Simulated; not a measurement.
# AlLu, PBE: a self-consistent calculation at fixed positions

Program: an electronic-structure code (development build), plane waves with its own PAW datasets. The cell is a known structure type with other elements put in, at an estimated volume. It was generated, and needn't be a real material.

## Input

Lengths are in Å, energies in eV and positions fractional. Keys for the starting density, mixing and convergence are left out.

```yaml
crystal:
  lattice:
    - [3.601563, 0.0, 0.0]
    - [0.0, 3.601563, 0.0]
    - [0.0, 0.0, 3.601563]
  atoms:
    - { symbol: Al, position: [0.0, 0.0, 0.0] }
    - { symbol: Lu, position: [0.5, 0.5, 0.5] }
kpoints:
  mp_grid: { grid: [5, 5, 5], shift: [0.0, 0.0, 0.0] }
magnetization:
  spin_polarized: false
scf:
  occupations: { method: fermi_dirac }
  lower_state_search: "off"
hamiltonian:
  pseudopotentials: { kind: paw }
  xc: pbe
basis:
  ecutwfc: 420
```

## Result

- Free energy: -15270.5890 eV per cell, -7635.2945 eV per atom (its zero depends on the PAW datasets)
- Energy extrapolated to zero smearing: -15270.5662 eV per cell
- Valence electrons: 28
- k-points at the start of the run: 10
- Spin: not polarised

Electrons near each atom are the smooth valence density's integral over a sphere (radii in Å: Al 1.40, Lu 1.40). The spheres may overlap, only waves up to 11 Å⁻¹ are summed, and the values aren't ionic charges.

| Atom | Electrons |
|---|---|
| Al 1 | 1.99 |
| Lu 2 | 22.84 |

Long-wave Fourier components of the smooth valence density, as the integral over the cell of the density times exp(-iG·r), in electrons:

| h k l | d, Å | Re | Im |
|---|---|---|---|
| 0 0 1 | 3.602 | -17.9 | 0.00 |
| 0 1 0 | 3.602 | -17.9 | 0.00 |
| 1 0 0 | 3.602 | -17.9 | 0.00 |
| 0 1 1 | 2.547 | 15.5 | 0.00 |
| 0 1 -1 | 2.547 | 15.5 | 0.00 |
| 1 0 1 | 2.547 | 15.5 | 0.00 |
| 1 0 -1 | 2.547 | 15.5 | 0.00 |
| 1 1 0 | 2.547 | 15.5 | 0.00 |
| 1 -1 0 | 2.547 | 15.5 | 0.00 |
| 1 1 1 | 2.079 | -13.3 | 0.00 |
| 1 1 -1 | 2.079 | -13.3 | 0.00 |
| 1 -1 1 | 2.079 | -13.3 | 0.00 |
| 1 -1 -1 | 2.079 | -13.3 | 0.00 |
| 0 0 2 | 1.801 | 11.1 | 0.00 |

This state isn't known to be the ground state.
